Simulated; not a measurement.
# S2Au2O6, a composed functional: a self-consistent calculation at fixed positions

Program: an electronic-structure code (development build), plane waves with its own PAW datasets. The cell is a known structure type with other elements put in, then strained and with its atoms displaced. It was generated, and needn't be a real material.

## Input

Lengths are in Å, energies in eV and positions fractional. Keys for the starting density, mixing and convergence are left out.

```yaml
crystal:
  lattice:
    - [3.941613, -0.012163, 0.00549]
    - [-0.020073, 6.508041, -0.003972]
    - [-0.682676, -0.001622, 6.148085]
  atoms:
    - { symbol: S, position: [0.516569, 0.230843, 0.319058] }
    - { symbol: S, position: [0.419311, 0.761716, 0.674861] }
    - { symbol: Au, position: [0.953469, 0.996897, 0.997493] }
    - { symbol: Au, position: [0.018179, 0.470552, 0.023657] }
    - { symbol: O, position: [0.281565, 0.041177, 0.250891] }
    - { symbol: O, position: [0.704386, 0.515314, 0.704787] }
    - { symbol: O, position: [0.753679, 0.948476, 0.734972] }
    - { symbol: O, position: [0.322625, 0.466904, 0.30257] }
    - { symbol: O, position: [0.692747, 0.255777, 0.067689] }
    - { symbol: O, position: [0.310177, 0.753546, 0.977177] }
kpoints:
  mp_grid: { grid: [3, 2, 2], shift: [0, 0, 0] }
magnetization:
  spin_polarized: false
scf:
  occupations: { method: cold, width: 0.1031 }
hamiltonian:
  pseudopotentials: { kind: paw }
  xc: { exchange: pbe, correlation: pbe, exx: { coeff: 0.105 } }
basis:
  ecutwfc: 420
```

## Result

The hybrid ran on the mesh above. Its free energy and density were then corrected to a 5×3×3 mesh, by adding the change that a PBE run showed between the two meshes.

- Free energy: -31491.1443 eV per cell, -3149.1144 eV per atom (its zero depends on the PAW datasets)
- Valence electrons: 86
- k-points at the start of the run: 8
- Spin: not polarised

Electrons near each atom are the smooth valence density's integral over a sphere (radii in Å: S 1.32, Au 1.40, O 0.95). The spheres may overlap, only waves up to 11 Å⁻¹ are summed, and the values aren't ionic charges.

| Atom | Electrons |
|---|---|
| S 1 | 6.54 |
| S 2 | 5.27 |
| Au 3 | 18.61 |
| Au 4 | 18.08 |
| O 5 | 5.87 |
| O 6 | 5.43 |
| O 7 | 5.81 |
| O 8 | 5.66 |
| O 9 | 5.78 |
| O 10 | 5.52 |

Long-wave Fourier components of the smooth valence density, as its integral over the cell times exp(-iG·r), in electrons:

| h k l | d, Å | Re | Im |
|---|---|---|---|
| 0 1 0 | 6.508 | 0.65 | -2.95 |
| 0 0 1 | 6.149 | 35.5 | -3.62 |
| 0 1 -1 | 4.472 | 17.2 | -4.11 |
| 0 1 1 | 4.467 | -11.9 | -0.05 |
| 1 0 0 | 3.918 | 12.8 | 1.67 |
| 1 0 -1 | 3.481 | 39.4 | 1.26 |
| 1 -1 0 | 3.366 | -4.27 | 5.62 |
| 1 1 0 | 3.347 | 7.81 | 3.13 |
| 0 2 0 | 3.254 | 26.0 | 6.76 |
| 1 0 1 | 3.152 | 9.95 | 2.71 |
| 1 -1 -1 | 3.075 | -2.56 | 3.84 |
| 0 0 2 | 3.075 | 11.6 | -5.82 |
| 1 1 -1 | 3.063 | 1.68 | -0.43 |
| 0 2 -1 | 2.877 | 14.8 | 4.71 |

This state isn't known to be the ground state.
